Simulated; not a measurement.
# Si2Ir2Nd, PBE: a self-consistent calculation at fixed positions

Program: an electronic-structure code (development build), plane waves with its own PAW datasets. The cell is disordered. It was generated, and needn't be a real material.

## Input

Lengths are in Å, energies in eV and positions fractional. Keys for the starting density, mixing and convergence are left out.

```yaml
crystal:
  lattice:
    - [4.214461, 0.837148, 0.384426]
    - [-0.801058, 4.779414, -0.069564]
    - [0.246631, 0.048139, 4.3866]
  atoms:
    - { symbol: Si, position: [0.264507, 0.988374, 0.471487] }
    - { symbol: Si, position: [0.198506, 0.293347, 0.139634] }
    - { symbol: Ir, position: [0.271375, 0.428767, 0.643926] }
    - { symbol: Ir, position: [0.370204, 0.85194, 0.94341] }
    - { symbol: Nd, position: [0.798579, 0.702476, 0.349384] }
kpoints:
  mp_grid: { grid: [4, 4, 4], shift: [0.0, 0.0, 0.5] }
magnetization:
  spin_polarized: false
scf:
  occupations: { method: fermi_dirac }
  lower_state_search: "off"
hamiltonian:
  pseudopotentials: { kind: paw }
  xc: pbe
basis:
  ecutwfc: 420
```

## Result

- Free energy: -32471.1806 eV per cell, -6494.2361 eV per atom (its zero depends on the PAW datasets)
- Energy extrapolated to zero smearing: -32470.9656 eV per cell
- Valence electrons: 56
- k-points at the start of the run: 32
- Spin: not polarised

Electrons near each atom are the smooth valence density's integral over a sphere (radii in Å: Si 1.40, Ir 1.40, Nd 1.40). The spheres may overlap, only waves up to 11 Å⁻¹ are summed, and the values aren't ionic charges.

| Atom | Electrons |
|---|---|
| Si 1 | 4.53 |
| Si 2 | 4.24 |
| Ir 3 | 16.46 |
| Ir 4 | 16.40 |
| Nd 5 | 11.91 |

Long-wave Fourier components of the smooth valence density, as the integral over the cell of the density times exp(-iG·r), in electrons:

| h k l | d, Å | Re | Im |
|---|---|---|---|
| 0 1 0 | 4.844 | -5.34 | 12.5 |
| 0 0 1 | 4.346 | -2.15 | 5.07 |
| 1 0 0 | 4.266 | -7.28 | -17.5 |
| 1 0 1 | 3.295 | 8.56 | -10.1 |
| 0 1 -1 | 3.263 | 6.38 | 9.62 |
| 1 1 0 | 3.251 | -10.0 | -1.75 |
| 0 1 1 | 3.208 | 17.0 | 2.37 |
| 1 -1 0 | 3.154 | 1.80 | 5.41 |
| 1 0 -1 | 2.843 | -19.5 | 1.32 |
| 1 1 1 | 2.738 | 2.27 | -9.23 |
| 1 -1 1 | 2.711 | -22.2 | -4.22 |
| 1 1 -1 | 2.487 | 8.76 | -14.6 |
| 0 2 0 | 2.422 | -1.26 | 11.2 |
| 1 -1 -1 | 2.419 | -4.41 | 1.73 |

This state isn't known to be the ground state. Spin polarisation was switched off, and a magnetic state may lie much lower.
